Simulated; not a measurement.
# Ti6Hg2, PBEsol: a self-consistent calculation at fixed positions

Program: an electronic-structure code (development build), plane waves with its own PAW datasets. The cell matches entry 1523041 of the Crystallography Open Database, at 0.968 times its volume per atom.

## Input

Lengths are in Å, energies in eV and positions fractional. Keys for the starting density, mixing and convergence are left out.

```yaml
crystal:
  lattice:
    - [5.13011248, 0.0, 0.0]
    - [0.0, 5.13011248, 0.0]
    - [0.0, 0.0, 5.13011248]
  atoms:
    - { symbol: Ti, position: [0.25, 0.0, 0.5], spin: 1, spin_axis: [0.3875, -0.55828, 0.7336] }
    - { symbol: Ti, position: [0.5, 0.75, 0.0], spin: 1, spin_axis: [-0.31841, -0.87624, 0.36169] }
    - { symbol: Ti, position: [0.75, 0.0, 0.5], spin: 1, spin_axis: [0.0406, -0.78702, -0.6156] }
    - { symbol: Ti, position: [0.5, 0.25, 0.0], spin: 1, spin_axis: [-0.21856, -0.87248, 0.43704] }
    - { symbol: Ti, position: [0.0, 0.5, 0.75], spin: 1, spin_axis: [-0.51777, 0.08938, 0.85083] }
    - { symbol: Ti, position: [0.0, 0.5, 0.25], spin: 1, spin_axis: [0.9914, -0.10627, 0.0764] }
    - { symbol: Hg, position: [0.0, 0.0, 0.0] }
    - { symbol: Hg, position: [0.5, 0.5, 0.5] }
kpoints:
  mp_grid: { grid: [4, 4, 4], shift: [0.5, 0.5, 0.5] }
magnetization:
  noncollinear: true
  spin_orbit: false
scf:
  occupations: { method: fermi_dirac }
hamiltonian:
  pseudopotentials: { kind: paw }
  xc: pbesol
basis:
  ecutwfc: 420
```

## Result

- Free energy: -42181.1630 eV per cell, -5272.6454 eV per atom (its zero depends on the PAW datasets)
- Energy extrapolated to zero smearing: -42181.0403 eV per cell
- Valence electrons: 112
- k-points at the start of the run: 64
- Spin: spinor wavefunctions, with every site's spin moment under 0.01 μB

Electrons near each atom are the smooth valence density's integral over a sphere (radii in Å: Ti 1.40, Hg 1.40). The spheres may overlap, only waves up to 11 Å⁻¹ are summed, and the values aren't ionic charges.

| Atom | Electrons |
|---|---|
| Ti 1 | 10.98 |
| Ti 2 | 10.98 |
| Ti 3 | 10.98 |
| Ti 4 | 10.98 |
| Ti 5 | 10.98 |
| Ti 6 | 10.98 |
| Hg 7 | 18.97 |
| Hg 8 | 18.97 |

Long-wave Fourier components of the smooth valence density, as its integral over the cell times exp(-iG·r), in electrons:

| h k l | d, Å | Re | Im |
|---|---|---|---|
| 0 1 1 | 3.627 | 11.8 | 0.00 |
| 0 1 -1 | 3.627 | 11.8 | 0.00 |
| 1 0 1 | 3.627 | 11.8 | 0.00 |
| 1 0 -1 | 3.627 | 11.8 | 0.00 |
| 1 1 0 | 3.627 | 11.8 | 0.00 |
| 1 -1 0 | 3.627 | 11.8 | 0.00 |
| 0 0 2 | 2.565 | 34.4 | 0.00 |
| 0 2 0 | 2.565 | 34.4 | 0.00 |
| 2 0 0 | 2.565 | 34.4 | 0.00 |
| 0 1 2 | 2.294 | 22.5 | 0.00 |
| 0 1 -2 | 2.294 | 22.5 | 0.00 |
| 0 2 1 | 2.294 | -22.5 | 0.00 |
| 0 2 -1 | 2.294 | -22.5 | 0.00 |
| 1 0 2 | 2.294 | -22.5 | 0.00 |

This state isn't known to be the ground state.
